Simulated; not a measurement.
# Ga9Ru3Tm3, PBE: a self-consistent calculation at fixed positions

Program: an electronic-structure code (development build), plane waves with its own PAW datasets. The cell is strained, with displaced atoms. It was generated, and needn't be a real material.

## Input

Lengths are in Å, energies in eV and positions fractional. Keys for the starting density, mixing and convergence are left out.

```yaml
crystal:
  lattice:
    - [6.336389, 0.004729, 0.005003]
    - [0.004729, 6.295543, 0.058274]
    - [0.005003, 0.058274, 6.312111]
  atoms:
    - { symbol: Ga, position: [0.489878, 0.504339, 0.517653] }
    - { symbol: Ga, position: [0.223965, 0.199122, 0.198881] }
    - { symbol: Ga, position: [0.796898, 0.217408, 0.223337] }
    - { symbol: Ga, position: [0.778081, 0.769924, 0.208459] }
    - { symbol: Ga, position: [0.218822, 0.775978, 0.218485] }
    - { symbol: Ga, position: [0.184142, 0.801945, 0.786623] }
    - { symbol: Ga, position: [0.777006, 0.796947, 0.796284] }
    - { symbol: Ga, position: [0.792585, 0.205128, 0.793262] }
    - { symbol: Ga, position: [0.220363, 0.205853, 0.787509] }
    - { symbol: Ru, position: [0.511465, 0.003207, 0.015648] }
    - { symbol: Ru, position: [0.989766, 0.482013, 0.003725] }
    - { symbol: Ru, position: [0.002941, 0.991294, 0.514826] }
    - { symbol: Tm, position: [0.991189, 0.495101, 0.522483] }
    - { symbol: Tm, position: [0.491089, 0.999997, 0.497485] }
    - { symbol: Tm, position: [0.509623, 0.509818, 0.001638] }
kpoints:
  mp_grid: { grid: [3, 3, 3], shift: [0.5, 0.5, 0.5] }
magnetization:
  spin_polarized: false
scf:
  occupations: { method: fermi_dirac }
  lower_state_search: "off"
hamiltonian:
  pseudopotentials: { kind: paw }
  xc: pbe
basis:
  ecutwfc: 420
```

## Result

- Free energy: -90424.0175 eV per cell, -6028.2678 eV per atom (its zero depends on the PAW datasets)
- Energy extrapolated to zero smearing: -90423.4507 eV per cell
- Valence electrons: 234
- k-points at the start of the run: 14
- Spin: not polarised

Electrons near each atom are the smooth valence density's integral over a sphere (radii in Å: Ga 1.40, Ru 1.40, Tm 1.40). The spheres may overlap, only waves up to 11 Å⁻¹ are summed, and the values aren't ionic charges.

| Atom | Electrons |
|---|---|
| Ga 1 | 11.93 |
| Ga 2 | 12.30 |
| Ga 3 | 12.27 |
| Ga 4 | 12.26 |
| Ga 5 | 12.18 |
| Ga 6 | 12.37 |
| Ga 7 | 12.40 |
| Ga 8 | 12.36 |
| Ga 9 | 12.33 |
| Ru 10 | 15.42 |
| Ru 11 | 15.36 |
| Ru 12 | 15.39 |
| Tm 13 | 21.02 |
| Tm 14 | 21.02 |
| Tm 15 | 21.04 |

Long-wave Fourier components of the smooth valence density, as its integral over the cell times exp(-iG·r), in electrons:

| h k l | d, Å | Re | Im |
|---|---|---|---|
| 1 0 0 | 6.336 | 3.47 | 2.49 |
| 0 0 1 | 6.311 | 4.97 | 3.12 |
| 0 1 0 | 6.295 | 4.98 | 0.22 |
| 0 1 1 | 4.499 | -14.9 | -0.99 |
| 1 0 1 | 4.475 | -16.2 | 10.1 |
| 1 1 0 | 4.469 | -16.8 | -6.56 |
| 1 0 -1 | 4.468 | -15.6 | -2.16 |
| 1 -1 0 | 4.462 | -14.7 | -2.30 |
| 0 1 -1 | 4.416 | -16.4 | -0.98 |
| 1 1 1 | 3.672 | 4.10 | -0.46 |
| 1 -1 -1 | 3.664 | 11.4 | -1.79 |
| 1 -1 1 | 3.623 | 12.6 | 5.79 |
| 1 1 -1 | 3.623 | 9.92 | -2.96 |
| 2 0 0 | 3.168 | 22.0 | 1.76 |

This state isn't known to be the ground state.
